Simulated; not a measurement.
# Sr2F2S4Bi2, BLYP: a self-consistent calculation at fixed positions

Program: an electronic-structure code (development build), plane waves with its own PAW datasets. The cell is a crystal's, with a point defect. It was generated, and needn't be a real material.

## Input

Lengths are in Å, energies in eV and positions fractional. Keys for the starting density, mixing and convergence are left out.

```yaml
crystal:
  lattice:
    - [4.016857, -0.007531, 0.012976]
    - [-0.007531, 4.085021, 0.114204]
    - [0.043944, 0.386766, 13.59342]
  atoms:
    - { symbol: Sr, position: [0.247505, 0.239471, 0.103668] }
    - { symbol: Sr, position: [0.738872, 0.749564, 0.899066] }
    - { symbol: F, position: [0.744209, 0.271405, 0.996696] }
    - { symbol: S, position: [0.24593, 0.754517, 0.998322] }
    - { symbol: Bi, position: [0.235609, 0.234758, 0.627645] }
    - { symbol: Bi, position: [0.772335, 0.760742, 0.36735] }
    - { symbol: F, position: [0.231816, 0.258534, 0.370849] }
    - { symbol: S, position: [0.757622, 0.732863, 0.62563] }
    - { symbol: S, position: [0.267926, 0.262248, 0.815092] }
    - { symbol: S, position: [0.74629, 0.76521, 0.185706] }
kpoints:
  mp_grid: { grid: [5, 5, 2], shift: [0.0, 0.5, 0.5] }
magnetization:
  spin_polarized: false
scf:
  occupations: { method: fermi_dirac, width: 0.1007 }
  lower_state_search: "off"
hamiltonian:
  pseudopotentials: { kind: paw }
  xc: blyp
basis:
  ecutwfc: 420
```

## Result

- Free energy: -37217.7299 eV per cell, -3721.7730 eV per atom (its zero depends on the PAW datasets)
- Energy extrapolated to zero smearing: -37217.6543 eV per cell
- Valence electrons: 88
- k-points at the start of the run: 25
- Spin: not polarised

Electrons near each atom are the smooth valence density's integral over a sphere (radii in Å: Sr 1.40, F 0.96, S 1.32, Bi 1.40). The spheres may overlap, only waves up to 11 Å⁻¹ are summed, and the values aren't ionic charges.

| Atom | Electrons |
|---|---|
| Sr 1 | 8.30 |
| Sr 2 | 8.39 |
| F 3 | 6.75 |
| S 4 | 5.73 |
| Bi 5 | 12.68 |
| Bi 6 | 12.59 |
| F 7 | 6.59 |
| S 8 | 5.26 |
| S 9 | 5.28 |
| S 10 | 5.32 |

Long-wave Fourier components of the smooth valence density, as the integral over the cell of the density times exp(-iG·r), in electrons:

| h k l | d, Å | Re | Im |
|---|---|---|---|
| 0 0 1 | 13.577 | 4.08 | -1.13 |
| 0 0 2 | 6.788 | 7.47 | 1.88 |
| 0 0 3 | 4.526 | 22.4 | 0.38 |
| 0 1 0 | 4.080 | 0.65 | -4.35 |
| 1 0 0 | 4.017 | 2.21 | -0.14 |
| 0 1 1 | 3.970 | 6.06 | -1.08 |
| 1 0 1 | 3.859 | 3.88 | 2.79 |
| 0 1 -1 | 3.848 | -7.78 | 0.38 |
| 1 0 -1 | 3.845 | -9.29 | 5.52 |
| 0 1 2 | 3.587 | -15.4 | -3.53 |
| 1 0 2 | 3.467 | -14.7 | 2.61 |
| 1 0 -2 | 3.447 | 14.4 | 2.07 |
| 0 1 -2 | 3.413 | 13.4 | -1.52 |
| 0 0 4 | 3.394 | -26.3 | -0.82 |

This state isn't known to be the ground state.
